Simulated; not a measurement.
# F6TlNa3, HSE06: a self-consistent calculation at fixed positions

Program: an electronic-structure code (development build), plane waves with its own PAW datasets. The cell is a known structure type with other elements put in, then strained and with its atoms displaced. It was generated, and needn't be a real material.

## Input

Lengths are in Å, energies in eV and positions fractional. Keys for the starting density, mixing and convergence are left out.

```yaml
crystal:
  lattice:
    - [0.038184, 6.024237, 0.11785]
    - [5.993082, 0.038184, 0.022605]
    - [2.999586, 2.947553, -4.224117]
  atoms:
    - { symbol: F, position: [0.979448, 0.271126, 0.004705] }
    - { symbol: F, position: [0.301892, 0.011776, 0.976104] }
    - { symbol: F, position: [0.016454, 0.752531, 0.992686] }
    - { symbol: F, position: [0.709508, 0.001873, 0.986776] }
    - { symbol: Tl, position: [0.002396, 0.004197, 0.005495] }
    - { symbol: F, position: [0.214509, 0.176197, 0.589046] }
    - { symbol: F, position: [0.789726, 0.779412, 0.423294] }
    - { symbol: Na, position: [0.502443, 0.536187, 0.955254] }
    - { symbol: Na, position: [0.736288, 0.228817, 0.51951] }
    - { symbol: Na, position: [0.24444, 0.770185, 0.479672] }
kpoints:
  mp_grid: { grid: [2, 2, 3], shift: [0, 0, 0] }
magnetization:
  spin_polarized: false
scf:
  occupations: { method: fermi_dirac }
hamiltonian:
  pseudopotentials: { kind: paw }
  xc: hse06
basis:
  ecutwfc: 420
```

## Result

The hybrid ran on the mesh above. Its free energy and density were then corrected to a 4×4×4 mesh, by adding the change that a PBE run showed between the two meshes.

- Free energy: -20740.7996 eV per cell, -2074.0800 eV per atom (its zero depends on the PAW datasets)
- Valence electrons: 82
- k-points at the start of the run: 8
- Spin: not polarised

Electrons near each atom are the smooth valence density's integral over a sphere (radii in Å: F 0.96, Tl 1.40, Na 1.40). The spheres may overlap, only waves up to 11 Å⁻¹ are summed, and the values aren't ionic charges.

| Atom | Electrons |
|---|---|
| F 1 | 7.12 |
| F 2 | 7.00 |
| F 3 | 7.23 |
| F 4 | 6.91 |
| Tl 5 | 16.41 |
| F 6 | 6.91 |
| F 7 | 6.92 |
| Na 8 | 8.14 |
| Na 9 | 8.19 |
| Na 10 | 8.14 |

Long-wave Fourier components of the smooth valence density, as its integral over the cell times exp(-iG·r), in electrons:

| h k l | d, Å | Re | Im |
|---|---|---|---|
| 1 0 0 | 5.022 | 14.0 | 0.24 |
| 0 1 0 | 4.930 | 20.8 | 1.51 |
| 0 1 1 | 4.897 | 16.4 | 0.33 |
| 1 0 1 | 4.841 | 14.0 | -2.73 |
| 0 0 1 | 4.292 | 15.8 | 3.74 |
| 1 1 1 | 4.274 | 10.9 | -0.39 |
| 1 -1 0 | 4.221 | 8.48 | -1.34 |
| 1 1 0 | 3.079 | 14.3 | -2.02 |
| 1 -1 -1 | 3.043 | 11.2 | 1.97 |
| 2 0 1 | 3.010 | 39.2 | 2.06 |
| 0 2 1 | 2.996 | 37.8 | 2.84 |
| 1 1 2 | 2.980 | 13.3 | 1.32 |
| 1 -1 1 | 2.976 | 12.5 | 5.06 |
| 1 0 -1 | 2.624 | 1.78 | 2.44 |

This state isn't known to be the ground state.
